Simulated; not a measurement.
# Cu4S8Yb4Se, PBE: a self-consistent calculation at fixed positions

Program: an electronic-structure code (development build), plane waves with its own PAW datasets. The cell is a crystal's, with a point defect. It was generated, and needn't be a real material.

## Input

Lengths are in Å, energies in eV and positions fractional. Keys for the starting density, mixing and convergence are left out.

```yaml
crystal:
  lattice:
    - [13.465603, 0.032501, -0.017151]
    - [0.009659, 4.109044, 0.079452]
    - [-0.008115, 0.126484, 6.633172]
  atoms:
    - { symbol: Cu, position: [0.431242, 0.21147, 0.357785] }
    - { symbol: Cu, position: [0.056955, 0.732086, 0.878835] }
    - { symbol: Cu, position: [0.940675, 0.360146, 0.075789] }
    - { symbol: Cu, position: [0.542538, 0.711732, 0.605726] }
    - { symbol: S, position: [0.279459, 0.299662, 0.214428] }
    - { symbol: S, position: [0.20129, 0.756998, 0.730365] }
    - { symbol: S, position: [0.803481, 0.311257, 0.269442] }
    - { symbol: S, position: [0.71081, 0.780083, 0.758396] }
    - { symbol: Yb, position: [0.125734, 0.271067, 0.445011] }
    - { symbol: Yb, position: [0.360996, 0.7719, 0.963017] }
    - { symbol: Yb, position: [0.650282, 0.272569, 0.026938] }
    - { symbol: Yb, position: [0.878767, 0.73456, 0.518564] }
    - { symbol: S, position: [0.461574, 0.239245, 0.738088] }
    - { symbol: S, position: [0.054717, 0.704867, 0.262243] }
    - { symbol: S, position: [0.95726, 0.174234, 0.762302] }
    - { symbol: S, position: [0.540434, 0.766167, 0.221137] }
    - { symbol: Se, position: [0.14999, 0.32756, 0.933891] }
kpoints:
  mp_grid: { grid: [2, 5, 3], shift: [0.0, 0.5, 0.5] }
magnetization:
  spin_polarized: false
scf:
  occupations: { method: fermi_dirac }
  lower_state_search: "off"
hamiltonian:
  pseudopotentials: { kind: paw }
  xc: pbe
basis:
  ecutwfc: 420
```

## Result

- Free energy: -94380.3129 eV per cell, -5551.7831 eV per atom (its zero depends on the PAW datasets)
- Energy extrapolated to zero smearing: -94379.9747 eV per cell
- Valence electrons: 236
- k-points at the start of the run: 16
- Spin: not polarised

Electrons near each atom are the smooth valence density's integral over a sphere (radii in Å: Cu 1.40, S 1.32, Yb 1.40, Se 1.40). The spheres may overlap, only waves up to 11 Å⁻¹ are summed, and the values aren't ionic charges.

| Atom | Electrons |
|---|---|
| Cu 1 | 18.31 |
| Cu 2 | 19.11 |
| Cu 3 | 18.60 |
| Cu 4 | 18.29 |
| S 5 | 5.44 |
| S 6 | 5.51 |
| S 7 | 5.42 |
| S 8 | 5.29 |
| Yb 9 | 22.23 |
| Yb 10 | 21.98 |
| Yb 11 | 21.92 |
| Yb 12 | 21.97 |
| S 13 | 5.32 |
| S 14 | 5.54 |
| S 15 | 5.41 |
| S 16 | 5.31 |
| Se 17 | 15.29 |

Long-wave Fourier components of the smooth valence density, as its integral over the cell times exp(-iG·r), in electrons:

| h k l | d, Å | Re | Im |
|---|---|---|---|
| 1 0 0 | 13.466 | 14.7 | -15.1 |
| 2 0 0 | 6.733 | 39.0 | -9.30 |
| 0 0 1 | 6.630 | 18.0 | 3.69 |
| 1 0 -1 | 5.954 | -0.79 | -12.2 |
| 1 0 1 | 5.941 | 3.55 | -3.50 |
| 2 0 -1 | 4.730 | -28.1 | -13.8 |
| 2 0 1 | 4.718 | 4.15 | -8.46 |
| 3 0 0 | 4.489 | -7.53 | -10.4 |
| 0 1 0 | 4.107 | -23.0 | -6.79 |
| 1 1 0 | 3.933 | -24.4 | -8.08 |
| 1 -1 0 | 3.923 | -11.7 | 1.34 |
| 3 0 -1 | 3.721 | 73.4 | -2.88 |
| 3 0 1 | 3.712 | 66.7 | -4.65 |
| 0 1 1 | 3.553 | -58.6 | -9.80 |

This state isn't known to be the ground state.
